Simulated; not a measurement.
# Ca2F4, a composed functional: a self-consistent calculation at fixed positions

Program: an electronic-structure code (development build), plane waves with its own PAW datasets. The cell is strained, with displaced atoms. It was generated, and needn't be a real material.

## Input

Lengths are in Å, energies in eV and positions fractional. Keys for the starting density, mixing and convergence are left out.

```yaml
crystal:
  lattice:
    - [-2.810037, -0.011837, 2.792437]
    - [2.773851, -0.031854, 2.756251]
    - [-0.020017, 5.485555, -0.043691]
  atoms:
    - { symbol: Ca, position: [0.98645, 0.007496, 0.501736] }
    - { symbol: Ca, position: [0.502548, 0.490837, 0.002573] }
    - { symbol: F, position: [0.001555, 0.51055, 0.249897] }
    - { symbol: F, position: [0.497641, 0.00353, 0.758345] }
    - { symbol: F, position: [0.000384, 0.497747, 0.740739] }
    - { symbol: F, position: [0.511147, 0.012742, 0.246576] }
kpoints:
  mp_grid: { grid: [3, 3, 2], shift: [0, 0, 0] }
magnetization:
  spin_polarized: false
scf:
  occupations: { method: fermi_dirac }
hamiltonian:
  pseudopotentials: { kind: paw }
  xc:
    exchange: pbe
    correlation: pbe
    exx: { coeff: 0.491, omega: 0.222 }
total_charge: -2
basis:
  ecutwfc: 420
```

## Result

The hybrid ran on the mesh above. Its free energy and density were then corrected to a 5×5×4 mesh, by adding the change that a PBE run showed between the two meshes.

- Free energy: -6859.3729 eV per cell, -1143.2288 eV per atom (its zero depends on the PAW datasets)
- Valence electrons: 50
- k-points at the start of the run: 10
- Spin: not polarised

Electrons near each atom are the smooth valence density's integral over a sphere (radii in Å: Ca 1.40, F 0.96). The spheres may overlap, only waves up to 11 Å⁻¹ are summed, and the values aren't ionic charges.

| Atom | Electrons |
|---|---|
| Ca 1 | 8.65 |
| Ca 2 | 8.65 |
| F 3 | 6.85 |
| F 4 | 6.85 |
| F 5 | 6.85 |
| F 6 | 6.85 |

Long-wave Fourier components of the smooth valence density, as its integral over the cell times exp(-iG·r), in electrons:

| h k l | d, Å | Re | Im |
|---|---|---|---|
| 0 0 1 | 5.485 | 0.10 | -0.06 |
| 1 0 0 | 3.961 | -0.02 | 0.96 |
| 0 1 0 | 3.910 | -0.01 | -1.02 |
| 1 0 -1 | 3.221 | -12.9 | -0.56 |
| 0 1 -1 | 3.209 | -11.0 | -0.26 |
| 1 0 1 | 3.202 | -11.9 | -0.26 |
| 0 1 1 | 3.159 | -10.6 | 0.09 |
| 1 -1 0 | 2.792 | -10.6 | -0.15 |
| 1 1 0 | 2.774 | -10.5 | 1.60 |
| 0 0 2 | 2.743 | -10.5 | -0.58 |
| 1 -1 1 | 2.495 | -0.30 | -1.01 |
| 1 1 -1 | 2.491 | -1.23 | 0.12 |
| 1 -1 -1 | 2.481 | 0.18 | -0.98 |
| 1 1 1 | 2.460 | 1.05 | -0.04 |

This state isn't known to be the ground state.
